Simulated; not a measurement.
# Br4, HSE06: a self-consistent calculation at fixed positions

Program: an electronic-structure code (development build), plane waves with its own PAW datasets. The cell is a known structure type with other elements put in, then strained and with its atoms displaced. It was generated, and needn't be a real material.

## Input

Lengths are in Å, energies in eV and positions fractional. Keys for the starting density, mixing and convergence are left out.

```yaml
crystal:
  lattice:
    - [-3.205386, -0.193634, 2.077179]
    - [-0.347244, -8.855352, 0.264759]
    - [3.35385, 0.064139, 2.30251]
  atoms:
    - { symbol: Br, position: [0.162447, 0.869804, 0.110286] }
    - { symbol: Br, position: [0.663013, 0.613696, 0.629013] }
    - { symbol: Br, position: [0.744599, 0.12101, 0.859135] }
    - { symbol: Br, position: [0.299324, 0.373128, 0.342438] }
kpoints:
  mp_grid: { grid: [4, 1, 3], shift: [0, 0, 0] }
magnetization:
  spin_polarized: false
scf:
  occupations: { method: methfessel_paxton, width: 0.0303 }
hamiltonian:
  pseudopotentials: { kind: paw }
  xc: hse06
basis:
  ecutwfc: 420
```

## Result

The hybrid ran on the mesh above. Its free energy and density were then corrected to a 5×2×5 mesh, by adding the change that a PBE run showed between the two meshes.

- Free energy: -11138.7583 eV per cell, -2784.6896 eV per atom (its zero depends on the PAW datasets)
- Valence electrons: 28
- k-points at the start of the run: 7
- Spin: not polarised

Electrons near each atom are the smooth valence density's integral over a sphere (radii in Å: Br 1.40). The spheres may overlap, only waves up to 11 Å⁻¹ are summed, and the values aren't ionic charges.

| Atom | Electrons |
|---|---|
| Br 1 | 5.84 |
| Br 2 | 5.81 |
| Br 3 | 5.84 |
| Br 4 | 5.82 |

Long-wave Fourier components of the smooth valence density, as its integral over the cell times exp(-iG·r), in electrons:

| h k l | d, Å | Re | Im |
|---|---|---|---|
| 0 1 0 | 8.822 | -0.27 | -0.12 |
| 0 2 0 | 4.411 | 0.53 | 0.05 |
| 0 0 1 | 3.756 | 0.61 | 0.09 |
| 1 0 0 | 3.515 | -1.16 | 0.19 |
| 0 1 1 | 3.466 | 6.25 | 0.79 |
| 0 1 -1 | 3.446 | 6.69 | -0.33 |
| 1 1 0 | 3.377 | 3.34 | 1.47 |
| 1 0 -1 | 3.266 | 11.3 | 1.22 |
| 1 -1 0 | 3.163 | 2.45 | -0.39 |
| 1 1 -1 | 3.147 | 2.25 | 1.01 |
| 1 -1 -1 | 2.985 | -3.16 | 0.29 |
| 0 3 0 | 2.941 | -0.47 | 0.09 |
| 1 2 0 | 2.886 | 9.19 | 2.60 |
| 0 2 1 | 2.871 | 7.31 | 1.22 |

This state isn't known to be the ground state.
